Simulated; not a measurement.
# HgCu4Lu, PBE with spin-orbit coupling: a self-consistent calculation at fixed positions

Program: an electronic-structure code (development build), plane waves with its own PAW datasets. The cell is a known structure type with other elements put in, at an estimated volume. It was generated, and needn't be a real material.

## Input

Lengths are in Å, energies in eV and positions fractional. Keys for the starting density, mixing and convergence are left out.

```yaml
crystal:
  lattice:
    - [0.0, 3.566722, 3.566722]
    - [3.566722, 0.0, 3.566722]
    - [3.566722, 3.566722, 0.0]
  atoms:
    - { symbol: Hg, position: [0.0, 0.0, 0.0] }
    - { symbol: Cu, position: [0.37426, 0.37426, 0.37426] }
    - { symbol: Cu, position: [0.87722, 0.37426, 0.37426] }
    - { symbol: Cu, position: [0.37426, 0.37426, 0.87722] }
    - { symbol: Cu, position: [0.37426, 0.87722, 0.37426] }
    - { symbol: Lu, position: [0.75, 0.75, 0.75] }
kpoints:
  mp_grid: { grid: [5, 5, 5], shift: [0.0, 0.0, 0.0] }
magnetization:
  noncollinear: true
  spin_orbit: true
scf:
  occupations: { method: fermi_dirac }
hamiltonian:
  pseudopotentials: { kind: paw_fr }
  xc: pbe
basis:
  ecutwfc: 420
```

## Result

- Free energy: -55107.3345 eV per cell, -9184.5557 eV per atom (its zero depends on the PAW datasets)
- Energy extrapolated to zero smearing: -55107.2812 eV per cell
- Valence electrons: 121
- k-points at the start of the run: 10
- Spin: spinor wavefunctions, with every site's spin moment under 0.01 μB

Electrons near each atom are the smooth valence density's integral over a sphere (radii in Å: Hg 1.40, Cu 1.40, Lu 1.40). The spheres may overlap, only waves up to 11 Å⁻¹ are summed, and the values aren't ionic charges.

| Atom | Electrons |
|---|---|
| Hg 1 | 18.66 |
| Cu 2 | 18.77 |
| Cu 3 | 18.77 |
| Cu 4 | 18.77 |
| Cu 5 | 18.77 |
| Lu 6 | 22.89 |

Long-wave Fourier components of the smooth valence density, as its integral over the cell times exp(-iG·r), in electrons:

| h k l | d, Å | Re | Im |
|---|---|---|---|
| 0 0 1 | 4.119 | -7.45 | -3.46 |
| 0 1 0 | 4.119 | -7.45 | -3.46 |
| 1 0 0 | 4.119 | -7.45 | -3.46 |
| 1 1 1 | 4.119 | -7.45 | 3.46 |
| 0 1 1 | 3.567 | -5.18 | 0.00 |
| 1 0 1 | 3.567 | -5.18 | 0.00 |
| 1 1 0 | 3.567 | -5.18 | 0.00 |
| 0 1 -1 | 2.522 | 25.8 | 0.00 |
| 1 0 -1 | 2.522 | 25.8 | 0.00 |
| 1 1 2 | 2.522 | 25.8 | 0.00 |
| 1 2 1 | 2.522 | 25.8 | 0.00 |
| 1 -1 0 | 2.522 | 25.8 | 0.00 |
| 2 1 1 | 2.522 | 25.8 | 0.00 |
| 0 1 2 | 2.151 | 25.6 | -30.3 |

This state isn't known to be the ground state.
